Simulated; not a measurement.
# Y2Se8Si2K2, revPBE: a self-consistent calculation at fixed positions

Program: an electronic-structure code (development build), plane waves with its own PAW datasets. The cell is a known structure type with other elements put in, then strained and with its atoms displaced. It was generated, and needn't be a real material.

## Input

Lengths are in Å, energies in eV and positions fractional. Keys for the starting density, mixing and convergence are left out.

```yaml
crystal:
  lattice:
    - [6.774184, 0.014263, -0.017475]
    - [0.014645, 6.920889, 0.017091]
    - [-2.800262, 0.014968, 8.502312]
  atoms:
    - { symbol: "Y", position: [0.241263, 0.005718, 0.552043] }
    - { symbol: "Y", position: [0.768224, 0.494777, 0.445299] }
    - { symbol: Se, position: [0.012895, 0.27179, 0.27838] }
    - { symbol: Se, position: [0.990903, 0.752126, 0.719029] }
    - { symbol: Se, position: [0.028672, 0.27866, 0.734076] }
    - { symbol: Se, position: [0.977687, 0.777581, 0.27885] }
    - { symbol: Se, position: [0.410039, 0.539831, 0.146286] }
    - { symbol: Se, position: [0.585187, 0.048935, 0.842357] }
    - { symbol: Se, position: [0.585372, 0.091128, 0.424254] }
    - { symbol: Se, position: [0.420454, 0.582038, 0.573671] }
    - { symbol: Si, position: [0.221545, 0.537787, 0.31491] }
    - { symbol: Si, position: [0.782504, 0.03768, 0.675794] }
    - { symbol: K, position: [0.257061, 0.006776, 0.056513] }
    - { symbol: K, position: [0.732823, 0.511232, 0.938928] }
kpoints:
  mp_grid: { grid: [3, 3, 2], shift: [0.5, 0.5, 0.5] }
magnetization:
  spin_polarized: false
scf:
  occupations: { method: gaussian, width: 0.0247 }
  lower_state_search: "off"
hamiltonian:
  pseudopotentials: { kind: paw }
  xc: revpbe
basis:
  ecutwfc: 420
```

## Result

- Free energy: -55868.9919 eV per cell, -3990.6423 eV per atom (its zero depends on the PAW datasets)
- Energy extrapolated to zero smearing: -55868.9919 eV per cell
- Valence electrons: 176
- k-points at the start of the run: 9
- Spin: not polarised

Electrons near each atom are the smooth valence density's integral over a sphere (radii in Å: Y 1.40, Se 1.40, Si 1.40, K 1.40). The spheres may overlap, only waves up to 11 Å⁻¹ are summed, and the values aren't ionic charges.

| Atom | Electrons |
|---|---|
| Y 1 | 8.69 |
| Y 2 | 8.71 |
| Se 3 | 15.15 |
| Se 4 | 15.07 |
| Se 5 | 15.11 |
| Se 6 | 15.13 |
| Se 7 | 15.12 |
| Se 8 | 15.12 |
| Se 9 | 15.15 |
| Se 10 | 15.11 |
| Si 11 | 3.71 |
| Si 12 | 3.63 |
| K 13 | 7.80 |
| K 14 | 7.81 |

Long-wave Fourier components of the smooth valence density, as its integral over the cell times exp(-iG·r), in electrons:

| h k l | d, Å | Re | Im |
|---|---|---|---|
| 0 0 1 | 8.495 | -25.4 | 0.58 |
| 0 1 0 | 6.921 | -2.59 | -1.76 |
| 1 0 0 | 6.429 | 9.14 | -0.92 |
| 1 0 -1 | 6.142 | 3.96 | -0.29 |
| 0 1 1 | 5.379 | 0.05 | 13.0 |
| 0 1 -1 | 5.353 | -0.88 | -13.5 |
| 1 1 0 | 4.723 | 3.85 | 3.00 |
| 1 -1 0 | 4.697 | -6.16 | 0.40 |
| 1 1 -1 | 4.598 | -3.63 | 6.59 |
| 1 -1 -1 | 4.590 | 4.77 | 8.55 |
| 1 0 1 | 4.490 | -10.3 | -1.99 |
| 0 0 2 | 4.247 | -24.5 | 1.50 |
| 1 0 -2 | 4.206 | -16.9 | -1.99 |
| 1 1 1 | 3.778 | -2.54 | -13.7 |

This state isn't known to be the ground state.
